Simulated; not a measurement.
# Sr2Mg2F8, LDA: a self-consistent calculation at fixed positions

Program: an electronic-structure code (development build), plane waves with its own PAW datasets. The cell is a slab in vacuum. It was generated, and needn't be a real material.

## Input

Lengths are in Å, energies in eV and positions fractional. Keys for the starting density, mixing and convergence are left out.

```yaml
crystal:
  lattice:
    - [7.469211, 0.0, 0.0]
    - [1.258666, -3.778017, 0.0]
    - [0.0, 0.0, 22.26592582]
  atoms:
    - { symbol: Sr, position: [0.303872, 0.323402, 0.61825077] }
    - { symbol: Sr, position: [0.6854, 0.636325, 0.48177555] }
    - { symbol: Mg, position: [0.172764, 0.91213, 0.470083] }
    - { symbol: Mg, position: [0.795819, 0.088116, 0.59700674] }
    - { symbol: F, position: [0.289721, 0.918569, 0.54631889] }
    - { symbol: F, position: [0.673007, 0.157407, 0.41801759] }
    - { symbol: F, position: [0.9269, 0.044338, 0.51678595] }
    - { symbol: F, position: [0.072179, 0.975457, 0.38174923] }
    - { symbol: F, position: [0.414949, 0.791505, 0.41504573] }
    - { symbol: F, position: [0.598581, 0.175107, 0.55642691] }
    - { symbol: F, position: [0.180651, 0.396627, 0.45860145] }
    - { symbol: F, position: [0.806663, 0.614372, 0.59989869] }
kpoints:
  mp_grid: { grid: [3, 5, 1], shift: [0.0, 0.5, 0.0] }
magnetization:
  spin_polarized: false
scf:
  occupations: { method: fermi_dirac }
  lower_state_search: "off"
hamiltonian:
  pseudopotentials: { kind: paw }
  xc: lda
efield:
  axis: 3
  dipole_correction: true
  amplitude: 0.251
basis:
  ecutwfc: 420
```

## Result

- Free energy: -17051.3022 eV per cell, -1420.9418 eV per atom (its zero depends on the PAW datasets)
- Energy extrapolated to zero smearing: -17051.1587 eV per cell
- Valence electrons: 96
- k-points at the start of the run: 8
- Spin: not polarised

Electrons near each atom are the smooth valence density's integral over a sphere (radii in Å: Sr 1.40, Mg 1.40, F 0.96). The spheres may overlap, only waves up to 11 Å⁻¹ are summed, and the values aren't ionic charges.

| Atom | Electrons |
|---|---|
| Sr 1 | 7.97 |
| Sr 2 | 8.02 |
| Mg 3 | 9.75 |
| Mg 4 | 10.43 |
| F 5 | 6.70 |
| F 6 | 6.56 |
| F 7 | 6.71 |
| F 8 | 6.43 |
| F 9 | 6.54 |
| F 10 | 6.78 |
| F 11 | 6.67 |
| F 12 | 6.71 |

Long-wave Fourier components of the smooth valence density, as the integral over the cell of the density times exp(-iG·r), in electrons:

| h k l | d, Å | Re | Im |
|---|---|---|---|
| 0 0 1 | 22.266 | -84.5 | 4.72 |
| 0 0 2 | 11.133 | 55.3 | -6.19 |
| 0 0 3 | 7.422 | -20.8 | 3.63 |
| 1 0 0 | 7.086 | 1.98 | 0.65 |
| 1 0 1 | 6.753 | -8.00 | -2.09 |
| 1 0 -1 | 6.753 | 4.69 | 0.73 |
| 1 0 2 | 5.978 | 12.4 | 1.84 |
| 1 0 -2 | 5.978 | -10.2 | -1.37 |
| 0 0 4 | 5.566 | -6.28 | 1.23 |
| 1 0 3 | 5.125 | -14.7 | 1.15 |
| 1 0 -3 | 5.125 | 12.2 | 2.13 |
| 0 0 5 | 4.453 | 19.1 | -6.00 |
| 1 0 4 | 4.377 | 15.1 | -5.63 |
| 1 0 -4 | 4.377 | -9.15 | -4.21 |

This state isn't known to be the ground state.
